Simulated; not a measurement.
# CsK, a composed functional: a self-consistent calculation at fixed positions

Program: an electronic-structure code (development build), plane waves with its own PAW datasets. The cell is a known structure type with other elements put in, at an estimated volume. It was generated, and needn't be a real material.

## Input

Lengths are in Å, energies in eV and positions fractional. Keys for the starting density, mixing and convergence are left out.

```yaml
crystal:
  lattice:
    - [0.0, 3.530797, 3.530797]
    - [3.530797, 0.0, 3.530797]
    - [3.530797, 3.530797, 0.0]
  atoms:
    - { symbol: Cs, position: [0.0, 0.0, 0.0] }
    - { symbol: K, position: [0.5, 0.5, 0.5] }
kpoints:
  mp_grid: { grid: [3, 3, 3], shift: [0, 0, 0] }
magnetization:
  spin_polarized: false
scf:
  occupations: { method: fermi_dirac }
hamiltonian:
  pseudopotentials: { kind: paw }
  xc: { exchange: pbe, correlation: pbe, exx: { coeff: 0.449 } }
basis:
  ecutwfc: 420
```

## Result

The hybrid ran on the mesh above. Its free energy and density were then corrected to a 5×5×5 mesh, by adding the change that a PBE run showed between the two meshes.

- Free energy: -7215.6273 eV per cell, -3607.8136 eV per atom (its zero depends on the PAW datasets)
- Valence electrons: 18
- k-points at the start of the run: 4
- Spin: not polarised

Electrons near each atom are the smooth valence density's integral over a sphere (radii in Å: Cs 1.40, K 1.40). The spheres may overlap, only waves up to 11 Å⁻¹ are summed, and the values aren't ionic charges.

| Atom | Electrons |
|---|---|
| Cs 1 | 6.71 |
| K 2 | 7.87 |

Long-wave Fourier components of the smooth valence density, as its integral over the cell times exp(-iG·r), in electrons:

| h k l | d, Å | Re | Im |
|---|---|---|---|
| 0 0 1 | 4.077 | -1.51 | 0.00 |
| 0 1 0 | 4.077 | -1.51 | 0.00 |
| 1 0 0 | 4.077 | -1.51 | 0.00 |
| 1 1 1 | 4.077 | -1.51 | 0.00 |
| 0 1 1 | 3.531 | 9.44 | 0.00 |
| 1 0 1 | 3.531 | 9.44 | 0.00 |
| 1 1 0 | 3.531 | 9.44 | 0.00 |
| 0 1 -1 | 2.497 | 6.05 | 0.00 |
| 1 0 -1 | 2.497 | 6.05 | 0.00 |
| 1 1 2 | 2.497 | 6.05 | 0.00 |
| 1 2 1 | 2.497 | 6.05 | 0.00 |
| 1 -1 0 | 2.497 | 6.05 | 0.00 |
| 2 1 1 | 2.497 | 6.05 | 0.00 |
| 0 1 2 | 2.129 | -2.38 | 0.00 |

This state isn't known to be the ground state.
